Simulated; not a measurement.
# Dy2Ni4, a composed functional: a self-consistent calculation at fixed positions

Program: an electronic-structure code (development build), plane waves with its own PAW datasets. The cell is a known structure type with other elements put in, then strained and with its atoms displaced. It was generated, and needn't be a real material.

## Input

Lengths are in Å, energies in eV and positions fractional. Keys for the starting density, mixing and convergence are left out.

```yaml
crystal:
  lattice:
    - [0.018603, 3.574456, 3.577538]
    - [3.581732, 0.020347, 3.575793]
    - [3.564325, 3.555304, 0.037755]
  atoms:
    - { symbol: Dy, position: [0.002513, 0.995313, 0.000863] }
    - { symbol: Dy, position: [0.253021, 0.252847, 0.244076] }
    - { symbol: Ni, position: [0.624834, 0.631292, 0.624824] }
    - { symbol: Ni, position: [0.12917, 0.62956, 0.618267] }
    - { symbol: Ni, position: [0.620469, 0.625395, 0.134068] }
    - { symbol: Ni, position: [0.615439, 0.135558, 0.630747] }
kpoints:
  mp_grid: { grid: [5, 5, 5], shift: [0.0, 0.0, 0.5] }
magnetization:
  spin_polarized: false
scf:
  occupations: { method: fermi_dirac }
  lower_state_search: "off"
hamiltonian:
  pseudopotentials: { kind: paw }
  xc: { exchange: { pbe: 0.25, rpbe: 0.75 }, correlation: pbe }
basis:
  ecutwfc: 420
```

## Result

- Free energy: -44596.6801 eV per cell, -7432.7800 eV per atom (its zero depends on the PAW datasets)
- Energy extrapolated to zero smearing: -44595.8856 eV per cell
- Valence electrons: 112
- k-points at the start of the run: 63
- Spin: not polarised

Electrons near each atom are the smooth valence density's integral over a sphere (radii in Å: Dy 1.40, Ni 1.38). The spheres may overlap, only waves up to 11 Å⁻¹ are summed, and the values aren't ionic charges.

| Atom | Electrons |
|---|---|
| Dy 1 | 18.05 |
| Dy 2 | 18.05 |
| Ni 3 | 17.80 |
| Ni 4 | 17.79 |
| Ni 5 | 17.77 |
| Ni 6 | 17.79 |

Long-wave Fourier components of the smooth valence density, as its integral over the cell times exp(-iG·r), in electrons:

| h k l | d, Å | Re | Im |
|---|---|---|---|
| 1 1 1 | 4.139 | -7.03 | -5.84 |
| 1 0 0 | 4.110 | -8.05 | 4.99 |
| 0 1 0 | 4.107 | -6.75 | 7.03 |
| 0 0 1 | 4.081 | -6.65 | 5.75 |
| 0 1 1 | 3.564 | 2.01 | -0.02 |
| 1 1 0 | 3.558 | 0.72 | 0.71 |
| 1 0 1 | 3.554 | 0.56 | -0.56 |
| 1 2 1 | 2.530 | 22.2 | 1.60 |
| 2 1 1 | 2.529 | 22.1 | 0.83 |
| 1 1 2 | 2.517 | 22.0 | 1.38 |
| 1 -1 0 | 2.516 | 22.0 | -1.22 |
| 1 0 -1 | 2.505 | 21.9 | 0.25 |
| 0 1 -1 | 2.501 | 21.8 | -1.89 |
| 2 2 1 | 2.158 | 23.3 | -26.4 |

This state isn't known to be the ground state.
